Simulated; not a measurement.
# Cd2KNi2, r2SCAN: a self-consistent calculation at fixed positions

Program: an electronic-structure code (development build), plane waves with its own PAW datasets. The cell is a known structure type with other elements put in, at an estimated volume. It was generated, and needn't be a real material.

## Input

Lengths are in Å, energies in eV and positions fractional. Keys for the starting density, mixing and convergence are left out.

```yaml
crystal:
  lattice:
    - [0.0, 3.844981, 0.0]
    - [3.844981, 0.0, 0.0]
    - [1.92249, 1.92249, -6.619887]
  atoms:
    - { symbol: Cd, position: [0.36, 0.36, 0.28] }
    - { symbol: Cd, position: [0.64, 0.64, 0.72] }
    - { symbol: K, position: [0.0, 0.0, 0.0] }
    - { symbol: Ni, position: [0.75, 0.25, 0.5] }
    - { symbol: Ni, position: [0.25, 0.75, 0.5] }
kpoints:
  mp_grid: { grid: [5, 5, 3], shift: [0.5, 0.5, 0.5] }
magnetization:
  spin_polarized: false
scf:
  occupations: { method: fermi_dirac }
  lower_state_search: "off"
hamiltonian:
  pseudopotentials: { kind: paw }
  xc: r2scan
basis:
  ecutwfc: 500
```

## Result

- Free energy: -29767.0947 eV per cell, -5953.4189 eV per atom (its zero depends on the PAW datasets)
- Energy extrapolated to zero smearing: -29767.0417 eV per cell
- Valence electrons: 85
- k-points at the start of the run: 24
- Spin: not polarised

Electrons near each atom are the smooth valence density's integral over a sphere (radii in Å: Cd 1.40, K 1.40, Ni 1.38). The spheres may overlap, only waves up to 11 Å⁻¹ are summed, and the values aren't ionic charges.

| Atom | Electrons |
|---|---|
| Cd 1 | 19.05 |
| Cd 2 | 19.05 |
| K 3 | 7.92 |
| Ni 4 | 17.82 |
| Ni 5 | 17.82 |

Long-wave Fourier components of the smooth valence density, as its integral over the cell times exp(-iG·r), in electrons:

| h k l | d, Å | Re | Im |
|---|---|---|---|
| 0 0 1 | 6.620 | -33.0 | 0.00 |
| 0 1 1 | 3.692 | -13.4 | 0.00 |
| 1 0 1 | 3.692 | -13.4 | 0.00 |
| 0 1 0 | 3.692 | -13.4 | 0.00 |
| 1 0 0 | 3.692 | -13.4 | 0.00 |
| 0 0 2 | 3.310 | 7.34 | 0.00 |
| 0 1 2 | 2.899 | 27.8 | 0.00 |
| 0 1 -1 | 2.899 | 27.8 | 0.00 |
| 1 0 2 | 2.899 | 27.8 | 0.00 |
| 1 0 -1 | 2.899 | 27.8 | 0.00 |
| 1 1 1 | 2.719 | 3.73 | 0.00 |
| 1 -1 0 | 2.719 | 3.73 | 0.00 |
| 1 1 0 | 2.515 | 24.6 | 0.00 |
| 1 -1 1 | 2.515 | 24.6 | 0.00 |

This state isn't known to be the ground state.
